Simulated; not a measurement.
# VIr3, a composed functional: a self-consistent calculation at fixed positions

Program: an electronic-structure code (development build), plane waves with its own PAW datasets. The cell is strained, with displaced atoms. It was generated, and needn't be a real material.

## Input

Lengths are in Å, energies in eV and positions fractional. Keys for the starting density, mixing and convergence are left out.

```yaml
crystal:
  lattice:
    - [3.649789, -0.090258, 0.047303]
    - [-0.090258, 3.737825, -0.042293]
    - [0.047303, -0.042293, 3.666257]
  atoms:
    - { symbol: V, position: [0.995725, 0.978317, 0.021153], spin: 2.0 }
    - { symbol: Ir, position: [0.014385, 0.499986, 0.502378], spin: -1.0 }
    - { symbol: Ir, position: [0.499223, 0.001021, 0.473969], spin: -1.0 }
    - { symbol: Ir, position: [0.495096, 0.479462, 0.031034], spin: 1.0 }
kpoints:
  mp_grid: { grid: [3, 3, 3], shift: [0, 0, 0] }
magnetization:
  spin_polarized: true
scf:
  occupations: { method: fermi_dirac }
hamiltonian:
  pseudopotentials: { kind: paw }
  xc: { preset: r2scan0, exx: 0.087 }
basis:
  ecutwfc: 500
```

## Result

The hybrid ran on the mesh above. Its free energy and density were then corrected to a 5×5×5 mesh, by adding the change that an r2SCAN run showed between the two meshes.

- Free energy: -38759.2307 eV per cell, -9689.8077 eV per atom (its zero depends on the PAW datasets)
- Valence electrons: 64
- k-points at the start of the run: 14
- Spin: collinear
- Total spin moment of the cell: about -0.2 μB

Electrons near each atom are the smooth valence density's integral over a sphere (radii in Å: V 1.40, Ir 1.40). The spheres may overlap, only waves up to 11 Å⁻¹ are summed, and the values aren't ionic charges. The spin moments are the program's own, from other spheres that don't overlap.

| Atom | Electrons | Spin moment, μB |
|---|---|---|
| V 1 | 12.99 | 0.01 |
| Ir 2 | 16.72 | -0.06 |
| Ir 3 | 16.74 | -0.06 |
| Ir 4 | 16.76 | -0.08 |

Long-wave Fourier components of the smooth valence density, as its integral over the cell times exp(-iG·r), in electrons:

| h k l | d, Å | Re | Im |
|---|---|---|---|
| 0 1 0 | 3.734 | -2.34 | -0.30 |
| 0 0 1 | 3.665 | -2.42 | -5.31 |
| 1 0 0 | 3.646 | -2.30 | -1.23 |
| 1 -1 0 | 2.674 | -1.27 | -1.01 |
| 0 1 -1 | 2.644 | -0.87 | 0.86 |
| 1 0 1 | 2.618 | -1.14 | 2.95 |
| 0 1 1 | 2.587 | -0.96 | -0.90 |
| 1 0 -1 | 2.553 | -1.02 | -1.38 |
| 1 1 0 | 2.548 | -1.21 | 3.28 |
| 1 -1 1 | 2.196 | 25.6 | -2.98 |
| 1 -1 -1 | 2.126 | 24.8 | -0.68 |
| 1 1 1 | 2.094 | 24.2 | 0.30 |
| 1 1 -1 | 2.089 | 23.5 | 2.38 |
| 0 2 0 | 1.867 | 19.7 | 2.59 |

This state isn't known to be the ground state.
